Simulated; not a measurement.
# Ir8Cm4, PBE: a self-consistent calculation at fixed positions

Program: an electronic-structure code (development build), plane waves with its own PAW datasets. The cell is strained, with displaced atoms. It was generated, and needn't be a real material.

## Input

Lengths are in Å, energies in eV and positions fractional. Keys for the starting density, mixing and convergence are left out.

```yaml
crystal:
  lattice:
    - [-3.879804, 7.584535, 3.78774]
    - [3.74099, -0.063875, 3.776677]
    - [3.744503, 3.758311, -0.067387]
  atoms:
    - { symbol: Ir, position: [0.309711, 0.933038, 0.611252] }
    - { symbol: Ir, position: [0.820395, 0.449269, 0.618695] }
    - { symbol: Ir, position: [0.062073, 0.691947, 0.615937] }
    - { symbol: Ir, position: [0.557245, 0.190055, 0.633461] }
    - { symbol: Ir, position: [0.319047, 0.919219, 0.130979] }
    - { symbol: Ir, position: [0.815586, 0.444858, 0.112284] }
    - { symbol: Ir, position: [0.303829, 0.429024, 0.62563] }
    - { symbol: Ir, position: [0.812978, 0.932644, 0.618405] }
    - { symbol: Cm, position: [0.001452, 0.000294, 0.999265] }
    - { symbol: Cm, position: [0.498325, 0.473, 0.994308] }
    - { symbol: Cm, position: [0.123229, 0.388876, 0.246781] }
    - { symbol: Cm, position: [0.62159, 0.878467, 0.243495] }
kpoints:
  mp_grid: { grid: [2, 4, 4], shift: [0.5, 0.0, 0.5] }
magnetization:
  spin_polarized: false
scf:
  occupations: { method: fermi_dirac }
  lower_state_search: "off"
hamiltonian:
  pseudopotentials: { kind: paw }
  xc: pbe
basis:
  ecutwfc: 420
```

## Result

- Free energy: -160251.3514 eV per cell, -13354.2793 eV per atom (its zero depends on the PAW datasets)
- Energy extrapolated to zero smearing: -160250.2900 eV per cell
- Valence electrons: 208
- k-points at the start of the run: 16
- Spin: not polarised

Electrons near each atom are the smooth valence density's integral over a sphere (radii in Å: Ir 1.40, Cm 1.40). The spheres may overlap, only waves up to 11 Å⁻¹ are summed, and the values aren't ionic charges.

| Atom | Electrons |
|---|---|
| Ir 1 | 16.13 |
| Ir 2 | 16.14 |
| Ir 3 | 16.17 |
| Ir 4 | 16.03 |
| Ir 5 | 16.13 |
| Ir 6 | 16.06 |
| Ir 7 | 16.10 |
| Ir 8 | 16.07 |
| Cm 9 | 15.56 |
| Cm 10 | 15.58 |
| Cm 11 | 15.58 |
| Cm 12 | 15.55 |

Long-wave Fourier components of the smooth valence density, as its integral over the cell times exp(-iG·r), in electrons:

| h k l | d, Å | Re | Im |
|---|---|---|---|
| 1 0 0 | 8.820 | 1.22 | -1.50 |
| 0 1 0 | 4.595 | -1.50 | 1.36 |
| 1 0 1 | 4.579 | -2.68 | 2.41 |
| 0 1 1 | 4.508 | 1.72 | -3.99 |
| 2 0 0 | 4.410 | -8.50 | 12.3 |
| 0 0 1 | 4.406 | -11.2 | 10.3 |
| 1 -1 0 | 4.402 | -12.8 | -13.0 |
| 1 1 1 | 4.303 | -9.39 | -9.76 |
| 1 1 0 | 3.812 | -2.54 | 3.02 |
| 2 0 1 | 3.790 | 2.51 | -0.93 |
| 1 -1 -1 | 3.776 | -2.65 | -3.39 |
| 1 0 -1 | 3.513 | -0.99 | 1.54 |
| 2 -1 0 | 3.501 | 2.36 | 3.25 |
| 2 1 1 | 3.440 | 3.31 | -3.13 |

This state isn't known to be the ground state.
